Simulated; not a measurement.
# Ba2O7YCu3, a composed functional: a self-consistent calculation at fixed positions

Program: an electronic-structure code (development build), plane waves with its own PAW datasets. The cell matches entry 1540329 of the Crystallography Open Database, at 1.022 times its volume per atom.

## Input

Lengths are in Å, energies in eV and positions fractional. Keys for the starting density, mixing and convergence are left out.

```yaml
crystal:
  lattice:
    - [3.79959169, 0.0, 0.0]
    - [0.0, 3.88453624, 0.0]
    - [0.0, 0.0, 11.36004946]
  atoms:
    - { symbol: Ba, position: [0.5, 0.5, 0.19257] }
    - { symbol: Ba, position: [0.5, 0.5, 0.80743] }
    - { symbol: O, position: [0.0, 0.5, 0.0] }
    - { symbol: O, position: [0.0, 0.0, 0.16342] }
    - { symbol: O, position: [0.0, 0.0, 0.83658] }
    - { symbol: "Y", position: [0.5, 0.5, 0.5] }
    - { symbol: O, position: [0.5, 0.0, 0.37342] }
    - { symbol: O, position: [0.5, 0.0, 0.62658] }
    - { symbol: Cu, position: [0.0, 0.0, 0.0] }
    - { symbol: Cu, position: [0.0, 0.0, 0.34259] }
    - { symbol: Cu, position: [0.0, 0.0, 0.65741] }
    - { symbol: O, position: [0.0, 0.5, 0.37305] }
    - { symbol: O, position: [0.0, 0.5, 0.62695] }
kpoints:
  mp_grid: { grid: [5, 5, 2], shift: [0.5, 0.0, 0.5] }
magnetization:
  spin_polarized: false
scf:
  occupations: { method: methfessel_paxton, width: 0.0665 }
  lower_state_search: "off"
hamiltonian:
  pseudopotentials: { kind: paw }
  xc: { exchange: rpw86, correlation: lyp }
basis:
  ecutwfc: 420
```

## Result

- Free energy: -39872.7563 eV per cell, -3067.1351 eV per atom (its zero depends on the PAW datasets)
- Energy extrapolated to zero smearing: -39872.7553 eV per cell
- Valence electrons: 130
- k-points at the start of the run: 9
- Spin: not polarised

Electrons near each atom are the smooth valence density's integral over a sphere (radii in Å: Ba 1.40, O 0.95, Y 1.40, Cu 1.40). The spheres may overlap, only waves up to 11 Å⁻¹ are summed, and the values aren't ionic charges.

| Atom | Electrons |
|---|---|
| Ba 1 | 7.45 |
| Ba 2 | 7.45 |
| O 3 | 5.62 |
| O 4 | 5.71 |
| O 5 | 5.71 |
| Y 6 | 8.92 |
| O 7 | 5.74 |
| O 8 | 5.74 |
| Cu 9 | 19.33 |
| Cu 10 | 19.28 |
| Cu 11 | 19.28 |
| O 12 | 5.75 |
| O 13 | 5.75 |

Long-wave Fourier components of the smooth valence density, as its integral over the cell times exp(-iG·r), in electrons:

| h k l | d, Å | Re | Im |
|---|---|---|---|
| 0 0 1 | 11.360 | -10.1 | 0.00 |
| 0 0 2 | 5.680 | 1.23 | 0.00 |
| 0 1 0 | 3.885 | 35.8 | 0.00 |
| 1 0 0 | 3.800 | 46.2 | 0.00 |
| 0 0 3 | 3.787 | 41.1 | 0.00 |
| 0 1 1 | 3.676 | 1.64 | 0.00 |
| 0 1 -1 | 3.676 | 1.64 | 0.00 |
| 1 0 1 | 3.603 | 11.8 | 0.00 |
| 1 0 -1 | 3.603 | 11.8 | 0.00 |
| 0 1 2 | 3.206 | -5.88 | 0.00 |
| 0 1 -2 | 3.206 | -5.88 | 0.00 |
| 1 0 2 | 3.158 | 3.43 | 0.00 |
| 1 0 -2 | 3.158 | 3.43 | 0.00 |
| 0 0 4 | 2.840 | -17.7 | 0.00 |

This state isn't known to be the ground state.
